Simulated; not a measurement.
# Cs2SbAgCl6, RPBE: a self-consistent calculation at fixed positions

Program: an electronic-structure code (development build), plane waves with its own PAW datasets. The cell matches entry 1546185 of the Crystallography Open Database, at 1.014 times its volume per atom.

## Input

Lengths are in Å, energies in eV and positions fractional. Keys for the starting density, mixing and convergence are left out.

```yaml
crystal:
  lattice:
    - [0.0, 5.356911, 5.356911]
    - [5.356911, 0.0, 5.356911]
    - [5.356911, 5.356911, 0.0]
  atoms:
    - { symbol: Cs, position: [0.25, 0.25, 0.25] }
    - { symbol: Cs, position: [0.75, 0.75, 0.75] }
    - { symbol: Sb, position: [0.0, 0.0, 0.0] }
    - { symbol: Ag, position: [0.5, 0.5, 0.5] }
    - { symbol: Cl, position: [0.75373, 0.24627, 0.24627] }
    - { symbol: Cl, position: [0.24627, 0.75373, 0.24627] }
    - { symbol: Cl, position: [0.24627, 0.75373, 0.75373] }
    - { symbol: Cl, position: [0.75373, 0.24627, 0.75373] }
    - { symbol: Cl, position: [0.24627, 0.24627, 0.75373] }
    - { symbol: Cl, position: [0.75373, 0.75373, 0.24627] }
kpoints:
  mp_grid: { grid: [3, 3, 3], shift: [0.0, 0.0, 0.0] }
magnetization:
  spin_polarized: false
scf:
  occupations: { method: fermi_dirac }
  lower_state_search: "off"
hamiltonian:
  pseudopotentials: { kind: paw }
  xc: rpbe
basis:
  ecutwfc: 420
```

## Result

- Free energy: -31964.8921 eV per cell, -3196.4892 eV per atom (its zero depends on the PAW datasets)
- Energy extrapolated to zero smearing: -31964.8921 eV per cell
- Valence electrons: 94
- k-points at the start of the run: 4
- Spin: not polarised

Electrons near each atom are the smooth valence density's integral over a sphere (radii in Å: Cs 1.40, Sb 1.40, Ag 1.40, Cl 1.28). The spheres may overlap, only waves up to 11 Å⁻¹ are summed, and the values aren't ionic charges.

| Atom | Electrons |
|---|---|
| Cs 1 | 6.70 |
| Cs 2 | 6.70 |
| Sb 3 | 12.82 |
| Ag 4 | 17.87 |
| Cl 5 | 6.23 |
| Cl 6 | 6.23 |
| Cl 7 | 6.23 |
| Cl 8 | 6.23 |
| Cl 9 | 6.23 |
| Cl 10 | 6.23 |

Long-wave Fourier components of the smooth valence density, as its integral over the cell times exp(-iG·r), in electrons:

| h k l | d, Å | Re | Im |
|---|---|---|---|
| 0 0 1 | 6.186 | -3.46 | 0.00 |
| 0 1 0 | 6.186 | -3.46 | 0.00 |
| 1 0 0 | 6.186 | -3.46 | 0.00 |
| 1 1 1 | 6.186 | -3.46 | 0.00 |
| 0 1 1 | 5.357 | 27.8 | 0.00 |
| 1 0 1 | 5.357 | 27.8 | 0.00 |
| 1 1 0 | 5.357 | 27.8 | 0.00 |
| 0 1 -1 | 3.788 | 24.2 | 0.00 |
| 1 0 -1 | 3.788 | 24.2 | 0.00 |
| 1 1 2 | 3.788 | 24.2 | 0.00 |
| 1 2 1 | 3.788 | 24.2 | 0.00 |
| 1 -1 0 | 3.788 | 24.2 | 0.00 |
| 2 1 1 | 3.788 | 24.2 | 0.00 |
| 0 1 2 | 3.230 | -4.23 | 0.00 |

This state isn't known to be the ground state.
